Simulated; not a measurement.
# As8Sr6, a composed functional: a self-consistent calculation at fixed positions

Program: an electronic-structure code (development build), plane waves with its own PAW datasets. The cell is a crystal's, with a point defect. It was generated, and needn't be a real material.

## Input

Lengths are in Å, energies in eV and positions fractional. Keys for the starting density, mixing and convergence are left out.

```yaml
crystal:
  lattice:
    - [-7.2252, -0.169135, 2.940675]
    - [0.071944, 0.048941, 6.060186]
    - [0.269368, 8.890451, 3.103423]
  atoms:
    - { symbol: As, position: [0.854614, 0.888622, 0.990937] }
    - { symbol: As, position: [0.191345, 0.650877, 0.012751] }
    - { symbol: As, position: [0.685057, 0.932056, 0.475739] }
    - { symbol: As, position: [0.351986, 0.042075, 0.538341] }
    - { symbol: As, position: [0.352476, 0.381835, 0.828932] }
    - { symbol: As, position: [0.669314, 0.571023, 0.159884] }
    - { symbol: Sr, position: [0.161015, 0.032936, 0.315633] }
    - { symbol: As, position: [0.80545, 0.479155, 0.665878] }
    - { symbol: Sr, position: [0.984589, 0.285611, 0.997441] }
    - { symbol: Sr, position: [0.471601, 0.520476, 0.485868] }
    - { symbol: Sr, position: [0.512344, 0.119865, 0.161577] }
    - { symbol: Sr, position: [0.492863, 0.796851, 0.860517] }
    - { symbol: Sr, position: [0.975213, 0.897647, 0.657028] }
    - { symbol: As, position: [0.012779, 0.572104, 0.351946] }
kpoints:
  mp_grid: { grid: [3, 4, 2], shift: [0.5, 0.5, 0.5] }
magnetization:
  spin_polarized: false
scf:
  occupations: { method: fermi_dirac, width: 0.0643 }
  lower_state_search: "off"
hamiltonian:
  pseudopotentials: { kind: paw }
  xc: { exchange: r2scan, correlation: pbesol }
basis:
  ecutwfc: 500
```

## Result

- Free energy: -60340.6589 eV per cell, -4310.0471 eV per atom (its zero depends on the PAW datasets)
- Energy extrapolated to zero smearing: -60340.5997 eV per cell
- Valence electrons: 180
- k-points at the start of the run: 12
- Spin: not polarised

Electrons near each atom are the smooth valence density's integral over a sphere (radii in Å: As 1.40, Sr 1.40). The spheres may overlap, only waves up to 11 Å⁻¹ are summed, and the values aren't ionic charges.

| Atom | Electrons |
|---|---|
| As 1 | 14.06 |
| As 2 | 14.06 |
| As 3 | 14.12 |
| As 4 | 14.23 |
| As 5 | 14.04 |
| As 6 | 14.06 |
| Sr 7 | 8.20 |
| As 8 | 14.01 |
| Sr 9 | 8.10 |
| Sr 10 | 8.05 |
| Sr 11 | 8.09 |
| Sr 12 | 8.11 |
| Sr 13 | 8.05 |
| As 14 | 13.72 |

Long-wave Fourier components of the smooth valence density, as the integral over the cell of the density times exp(-iG·r), in electrons:

| h k l | d, Å | Re | Im |
|---|---|---|---|
| 0 0 1 | 8.856 | 1.16 | 0.37 |
| 1 0 0 | 7.252 | -0.91 | 6.48 |
| 1 0 -1 | 5.761 | 4.41 | 1.48 |
| 1 0 1 | 5.471 | 12.8 | -9.15 |
| 0 1 1 | 5.427 | -9.30 | 3.20 |
| 0 1 0 | 5.319 | -7.93 | 20.4 |
| 1 1 0 | 5.300 | -20.7 | 8.14 |
| 1 1 1 | 5.282 | 15.1 | 22.5 |
| 0 0 2 | 4.428 | 27.3 | -1.55 |
| 0 1 2 | 4.150 | 23.1 | 14.6 |
| 1 1 -1 | 4.054 | 20.6 | 8.23 |
| 1 1 2 | 4.029 | -25.7 | 12.6 |
| 0 1 -1 | 4.008 | -20.9 | 6.69 |
| 1 0 -2 | 3.871 | -21.7 | -6.15 |

This state isn't known to be the ground state.
